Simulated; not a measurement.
# NC3H7, revPBE0: a self-consistent calculation at fixed positions

Program: an electronic-structure code (development build), plane waves with its own PAW datasets. The system is an isolated atom, molecule or cluster in a periodic box.

## Input

Lengths are in Å, energies in eV and positions fractional. Keys for the starting density, mixing and convergence are left out.

```yaml
crystal:
  lattice:
    - [14.955657, 0.0, 0.0]
    - [0.0, 15.03472, 0.0]
    - [0.0, 0.0, 14.808921]
  atoms:
    - { symbol: "N", position: [0.418659567, 0.472031843, 0.534433561] }
    - { symbol: C, position: [0.494474441, 0.497481604, 0.522517651] }
    - { symbol: C, position: [0.55658896, 0.458206569, 0.452906222] }
    - { symbol: C, position: [0.533034175, 0.581347844, 0.574701462] }
    - { symbol: H, position: [0.379329441, 0.49822613, 0.577033107] }
    - { symbol: H, position: [0.620670559, 0.483431952, 0.454644191] }
    - { symbol: H, position: [0.559955227, 0.377334663, 0.464871784] }
    - { symbol: H, position: [0.532045304, 0.465190783, 0.383088066] }
    - { symbol: H, position: [0.554702349, 0.622665337, 0.524439793] }
    - { symbol: H, position: [0.581990342, 0.554825187, 0.616911934] }
    - { symbol: H, position: [0.477702454, 0.603256148, 0.610622355] }
kpoints:
  mp_grid: { grid: [1, 1, 1], shift: [0, 0, 0] }
magnetization:
  spin_polarized: false
scf:
  occupations: { method: gaussian, width: 0.0169 }
hamiltonian:
  pseudopotentials: { kind: paw }
  xc: revpbe0
basis:
  ecutwfc: 420
```

## Result

- Free energy: -1252.3089 eV per cell, -113.8463 eV per atom (its zero depends on the PAW datasets)
- Valence electrons: 24
- k-points at the start of the run: 1
- Spin: not polarised

Electrons near each atom are the smooth valence density's integral over a sphere (radii in Å: N 1.02, C 1.06, H 0.66). The spheres may overlap, only waves up to 11 Å⁻¹ are summed, and the values aren't ionic charges.

| Atom | Electrons |
|---|---|
| N 1 | 5.64 |
| C 2 | 4.99 |
| C 3 | 4.59 |
| C 4 | 4.77 |
| H 5 | 1.10 |
| H 6 | 0.96 |
| H 7 | 0.73 |
| H 8 | 0.86 |
| H 9 | 0.97 |
| H 10 | 0.94 |
| H 11 | 0.95 |

Long-wave Fourier components of the smooth valence density, as its integral over the cell times exp(-iG·r), in electrons:

| h k l | d, Å | Re | Im |
|---|---|---|---|
| 0 1 0 | 15.035 | -22.0 | 0.47 |
| 1 0 0 | 14.956 | -21.8 | 0.76 |
| 0 0 1 | 14.809 | -21.9 | 2.94 |
| 1 1 0 | 10.603 | 19.4 | -1.06 |
| 1 -1 0 | 10.603 | 20.4 | 0.16 |
| 0 1 1 | 10.550 | 18.1 | -2.72 |
| 0 1 -1 | 10.550 | 22.0 | 2.38 |
| 1 0 1 | 10.523 | 20.7 | -3.23 |
| 1 0 -1 | 10.523 | 18.9 | 2.16 |
| 1 1 1 | 8.621 | -16.8 | 2.33 |
| 1 1 -1 | 8.621 | -18.6 | -1.18 |
| 1 -1 1 | 8.621 | -21.3 | 2.82 |
| 1 -1 -1 | 8.621 | -15.8 | -2.96 |
| 0 2 0 | 7.517 | 16.8 | -0.27 |

This state isn't known to be the ground state.
